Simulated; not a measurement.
# Ba3Sb2O8, r2SCAN: a self-consistent calculation at fixed positions

Program: an electronic-structure code (development build), plane waves with its own PAW datasets. The cell is a known structure type with other elements put in, at an estimated volume. It was generated, and needn't be a real material.

## Input

Lengths are in Å, energies in eV and positions fractional. Keys for the starting density, mixing and convergence are left out.

```yaml
crystal:
  lattice:
    - [2.919415, 5.056574, 0.0]
    - [-2.919415, 5.056574, 0.0]
    - [0.0, -3.371046, 7.141948]
  atoms:
    - { symbol: Ba, position: [0.0, 0.0, 0.0] }
    - { symbol: Ba, position: [0.20584, 0.20584, 0.61752] }
    - { symbol: Ba, position: [0.79416, 0.79416, 0.38248] }
    - { symbol: Sb, position: [0.4069, 0.40691, 0.22071] }
    - { symbol: Sb, position: [0.5931, 0.59309, 0.77929] }
    - { symbol: O, position: [0.2747, 0.7536, 0.303] }
    - { symbol: O, position: [0.2747, 0.2747, 0.303] }
    - { symbol: O, position: [0.7536, 0.2747, 0.303] }
    - { symbol: O, position: [0.7253, 0.2464, 0.697] }
    - { symbol: O, position: [0.2464, 0.7253, 0.697] }
    - { symbol: O, position: [0.7253, 0.7253, 0.697] }
    - { symbol: O, position: [0.32693, 0.32694, 0.9808] }
    - { symbol: O, position: [0.67307, 0.67306, 0.0192] }
kpoints:
  mp_grid: { grid: [4, 4, 3], shift: [0.0, 0.0, 0.5] }
magnetization:
  spin_polarized: false
scf:
  occupations: { method: gaussian, width: 0.0242 }
  lower_state_search: "off"
hamiltonian:
  pseudopotentials: { kind: paw }
  xc: r2scan
total_charge: -2
basis:
  ecutwfc: 500
```

## Result

- Free energy: -35419.0207 eV per cell, -2724.5401 eV per atom (its zero depends on the PAW datasets)
- Energy extrapolated to zero smearing: -35419.0183 eV per cell
- Valence electrons: 110
- k-points at the start of the run: 17
- Spin: not polarised

Electrons near each atom are the smooth valence density's integral over a sphere (radii in Å: Ba 1.40, Sb 1.40, O 0.95). The spheres may overlap, only waves up to 11 Å⁻¹ are summed, and the values aren't ionic charges.

| Atom | Electrons |
|---|---|
| Ba 1 | 7.43 |
| Ba 2 | 7.47 |
| Ba 3 | 7.47 |
| Sb 4 | 16.05 |
| Sb 5 | 16.05 |
| O 6 | 5.93 |
| O 7 | 5.93 |
| O 8 | 5.93 |
| O 9 | 5.93 |
| O 10 | 5.93 |
| O 11 | 5.93 |
| O 12 | 5.91 |
| O 13 | 5.91 |

Long-wave Fourier components of the smooth valence density, as its integral over the cell times exp(-iG·r), in electrons:

| h k l | d, Å | Re | Im |
|---|---|---|---|
| 0 0 1 | 7.142 | 1.17 | 0.00 |
| 0 1 0 | 4.921 | -18.0 | 0.00 |
| 1 1 -1 | 4.921 | -18.0 | 0.00 |
| 1 0 0 | 4.921 | -18.0 | 0.00 |
| 0 1 -1 | 4.573 | 9.50 | 0.00 |
| 1 1 0 | 4.573 | 9.49 | 0.00 |
| 1 0 -1 | 4.573 | 9.50 | 0.00 |
| 0 1 1 | 3.677 | -17.2 | 0.00 |
| 1 1 -2 | 3.677 | -17.2 | 0.00 |
| 1 0 1 | 3.677 | -17.2 | 0.00 |
| 0 0 2 | 3.571 | -27.0 | 0.00 |
| 0 1 -2 | 3.269 | 19.9 | 0.00 |
| 1 1 1 | 3.269 | 19.9 | 0.00 |
| 1 0 -2 | 3.269 | 19.9 | 0.00 |

This state isn't known to be the ground state.
